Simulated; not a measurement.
# Tb3In, r2SCAN: a self-consistent calculation at fixed positions

Program: an electronic-structure code (development build), plane waves with its own PAW datasets. The cell is a known structure type with other elements put in, then strained and with its atoms displaced. It was generated, and needn't be a real material.

## Input

Lengths are in Å, energies in eV and positions fractional. Keys for the starting density, mixing and convergence are left out.

```yaml
crystal:
  lattice:
    - [4.89216, -0.076067, 0.009833]
    - [-0.076067, 4.894681, 0.093218]
    - [0.009833, 0.093218, 4.927807]
  atoms:
    - { symbol: Tb, position: [0.000824, 0.495079, 0.520456], spin: 6.0 }
    - { symbol: Tb, position: [0.513705, 0.997815, 0.535246], spin: 6.0 }
    - { symbol: Tb, position: [0.479228, 0.495926, 0.001573], spin: 6.0 }
    - { symbol: In, position: [0.033708, 0.033452, 0.026946], spin: 0.0 }
kpoints:
  mp_grid: { grid: [4, 4, 4], shift: [0.5, 0.5, 0.0] }
magnetization:
  spin_polarized: true
scf:
  occupations: { method: fermi_dirac }
hamiltonian:
  pseudopotentials: { kind: paw }
  xc: r2scan
basis:
  ecutwfc: 500
```

## Result

- Free energy: -35483.9556 eV per cell, -8870.9889 eV per atom (its zero depends on the PAW datasets)
- Energy extrapolated to zero smearing: -35483.9026 eV per cell
- Valence electrons: 70
- k-points at the start of the run: 32
- Spin: collinear
- Total spin moment of the cell: about 19.9 μB

Electrons near each atom are the smooth valence density's integral over a sphere (radii in Å: Tb 1.40, In 1.40). The spheres may overlap, only waves up to 11 Å⁻¹ are summed, and the values aren't ionic charges. The spin moments are the program's own, from other spheres that don't overlap.

| Atom | Electrons | Spin moment, μB |
|---|---|---|
| Tb 1 | 16.73 | 6.38 |
| Tb 2 | 16.73 | 6.38 |
| Tb 3 | 16.74 | 6.29 |
| In 4 | 11.54 | -0.13 |

Long-wave Fourier components of the smooth valence density, as its integral over the cell times exp(-iG·r), in electrons:

| h k l | d, Å | Re | Im |
|---|---|---|---|
| 0 0 1 | 4.925 | -4.46 | 3.43 |
| 1 0 0 | 4.890 | -4.85 | -2.97 |
| 0 1 0 | 4.890 | -5.03 | -2.85 |
| 0 1 1 | 3.538 | -4.50 | -2.05 |
| 1 -1 0 | 3.513 | -4.08 | 3.06 |
| 1 0 1 | 3.479 | -5.07 | -6.89 |
| 1 0 -1 | 3.462 | -3.96 | -1.96 |
| 0 1 -1 | 3.406 | -3.85 | -1.70 |
| 1 1 0 | 3.405 | -4.91 | -0.93 |
| 1 -1 -1 | 2.893 | 40.3 | 4.87 |
| 1 1 1 | 2.841 | 38.2 | -6.68 |
| 1 -1 1 | 2.828 | 39.0 | -5.41 |
| 1 1 -1 | 2.763 | 38.4 | 3.24 |
| 0 0 2 | 2.462 | 33.6 | -8.88 |

This state isn't known to be the ground state. An open f shell has many self-consistent states, and a run often ends in a higher one.
